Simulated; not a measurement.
# SmN6C3H3, PBE: a self-consistent calculation at fixed positions

Program: an electronic-structure code (development build), plane waves with its own PAW datasets. The cell is a slab in vacuum. It was generated, and needn't be a real material.

## Input

Lengths are in Å, energies in eV and positions fractional. Keys for the starting density, mixing and convergence are left out.

```yaml
crystal:
  lattice:
    - [4.125205, 0.0, 0.0]
    - [1.437962, 5.738825, 0.0]
    - [0.0, 0.0, 21.04601849]
  atoms:
    - { symbol: Sm, position: [0.921157, 0.076615, 0.40560076], spin: 5.0 }
    - { symbol: "N", position: [0.310949, 0.782331, 0.56394822] }
    - { symbol: "N", position: [0.810671, 0.278129, 0.5114949] }
    - { symbol: "N", position: [0.024024, 0.687318, 0.40658488] }
    - { symbol: "N", position: [0.440106, 0.950757, 0.47361143] }
    - { symbol: "N", position: [0.944103, 0.466525, 0.59612313] }
    - { symbol: "N", position: [0.330865, 0.324938, 0.40777445] }
    - { symbol: C, position: [0.52443, 0.847134, 0.52786305] }
    - { symbol: C, position: [0.008949, 0.349765, 0.5466264] }
    - { symbol: C, position: [0.296409, 0.528662, 0.40387687] }
    - { symbol: H, position: [0.779231, 0.827714, 0.53863678] }
    - { symbol: H, position: [0.283085, 0.323009, 0.53026755] }
    - { symbol: H, position: [0.51524, 0.584409, 0.40663899] }
kpoints:
  mp_grid: { grid: [5, 3, 1], shift: [0.0, 0.5, 0.0] }
magnetization:
  spin_polarized: true
scf:
  occupations: { method: fermi_dirac }
hamiltonian:
  pseudopotentials: { kind: paw }
  xc: pbe
efield:
  axis: 3
  dipole_correction: true
basis:
  ecutwfc: 420
```

## Result

- Free energy: -11338.6256 eV per cell, -872.2020 eV per atom (its zero depends on the PAW datasets)
- Energy extrapolated to zero smearing: -11338.4855 eV per cell
- Valence electrons: 61
- k-points at the start of the run: 8
- Spin: collinear
- Total spin moment of the cell: about 4.1 μB

Electrons near each atom are the smooth valence density's integral over a sphere (radii in Å: Sm 1.40, N 1.02, C 1.06, H 0.66). The spheres may overlap, only waves up to 11 Å⁻¹ are summed, and the values aren't ionic charges. The spin moments are the program's own, from other spheres that don't overlap.

| Atom | Electrons | Spin moment, μB |
|---|---|---|
| Sm 1 | 13.75 | 5.04 |
| N 2 | 4.87 | -0.55 |
| N 3 | 5.07 | 0.27 |
| N 4 | 5.16 | -0.26 |
| N 5 | 5.02 | -0.40 |
| N 6 | 4.93 | 0.52 |
| N 7 | 5.40 | -0.15 |
| C 8 | 5.25 | 0.03 |
| C 9 | 5.44 | -0.04 |
| C 10 | 5.72 | 0.00 |
| H 11 | 0.90 | -0.03 |
| H 12 | 0.76 | 0.04 |
| H 13 | 0.93 | -0.03 |

Long-wave Fourier components of the smooth valence density, as its integral over the cell times exp(-iG·r), in electrons:

| h k l | d, Å | Re | Im |
|---|---|---|---|
| 0 0 1 | 21.046 | -53.5 | -10.4 |
| 0 0 2 | 10.523 | 34.1 | 15.9 |
| 0 0 3 | 7.015 | -10.4 | -14.2 |
| 0 1 0 | 5.739 | 3.58 | -4.28 |
| 0 1 1 | 5.537 | -6.67 | -1.41 |
| 0 1 -1 | 5.537 | -0.67 | 8.64 |
| 0 0 4 | 5.261 | -9.28 | 6.19 |
| 0 1 2 | 5.038 | 8.80 | 6.32 |
| 0 1 -2 | 5.038 | -1.10 | -10.2 |
| 0 1 3 | 4.442 | -9.16 | -8.65 |
| 0 1 -3 | 4.442 | 1.30 | 8.83 |
| 0 0 5 | 4.209 | 19.3 | 4.44 |
| 1 0 0 | 4.002 | 10.0 | -1.46 |
| 1 0 1 | 3.931 | -8.50 | -1.83 |

This state isn't known to be the ground state. An open f shell has many self-consistent states, and a run often ends in a higher one.
